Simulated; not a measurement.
# As4Ge2Mg2, LDA with spin-orbit coupling: a self-consistent calculation at fixed positions

Program: an electronic-structure code (development build), plane waves with its own PAW datasets. The cell is a known structure type with other elements put in, at an estimated volume. It was generated, and needn't be a real material.

## Input

Lengths are in Å, energies in eV and positions fractional. Keys for the starting density, mixing and convergence are left out.

```yaml
crystal:
  lattice:
    - [0.0, 5.809739, 0.0]
    - [5.809739, 0.0, 0.0]
    - [2.90487, 2.90487, -5.712398]
  atoms:
    - { symbol: As, position: [0.375, 0.389, 0.75] }
    - { symbol: As, position: [0.611, 0.125, 0.25] }
    - { symbol: As, position: [0.875, 0.861, 0.75] }
    - { symbol: As, position: [0.139, 0.625, 0.25] }
    - { symbol: Ge, position: [0.5, 0.5, 0.0] }
    - { symbol: Ge, position: [0.25, 0.75, 0.5] }
    - { symbol: Mg, position: [0.0, 0.0, 0.0] }
    - { symbol: Mg, position: [0.75, 0.25, 0.5] }
kpoints:
  mp_grid: { grid: [4, 4, 3], shift: [0.5, 0.5, 0.0] }
magnetization:
  noncollinear: true
  spin_orbit: true
scf:
  occupations: { method: methfessel_paxton, width: 0.1194 }
hamiltonian:
  pseudopotentials: { kind: paw_fr }
  xc: lda
basis:
  ecutwfc: 420
```

## Result

- Free energy: -31331.9713 eV per cell, -3916.4964 eV per atom (its zero depends on the PAW datasets)
- Energy extrapolated to zero smearing: -31331.9713 eV per cell
- Valence electrons: 108
- k-points at the start of the run: 16
- Spin: spinor wavefunctions, with every site's spin moment under 0.01 μB

Electrons near each atom are the smooth valence density's integral over a sphere (radii in Å: As 1.40, Ge 1.40, Mg 1.40). The spheres may overlap, only waves up to 11 Å⁻¹ are summed, and the values aren't ionic charges.

| Atom | Electrons |
|---|---|
| As 1 | 14.17 |
| As 2 | 14.17 |
| As 3 | 14.17 |
| As 4 | 14.17 |
| Ge 5 | 12.99 |
| Ge 6 | 12.99 |
| Mg 7 | 9.11 |
| Mg 8 | 9.11 |

Long-wave Fourier components of the smooth valence density, as its integral over the cell times exp(-iG·r), in electrons:

| h k l | d, Å | Re | Im |
|---|---|---|---|
| 0 1 0 | 5.179 | -5.02 | 5.02 |
| 0 1 1 | 5.179 | -5.02 | -5.02 |
| 1 0 0 | 5.179 | -5.02 | -5.02 |
| 1 0 1 | 5.179 | -5.02 | 5.02 |
| 1 1 2 | 3.335 | 35.2 | -43.0 |
| 1 -1 1 | 3.335 | 35.2 | 43.1 |
| 1 -1 -1 | 3.335 | 35.2 | -43.1 |
| 1 1 0 | 3.335 | 35.2 | 43.0 |
| 0 1 2 | 3.185 | -1.28 | 1.28 |
| 0 1 -1 | 3.185 | -1.28 | -1.28 |
| 1 0 2 | 3.185 | -1.28 | -1.28 |
| 1 0 -1 | 3.185 | -1.28 | 1.28 |
| 0 2 1 | 2.905 | -6.24 | 0.00 |
| 2 0 1 | 2.905 | -6.24 | 0.00 |

This state isn't known to be the ground state.
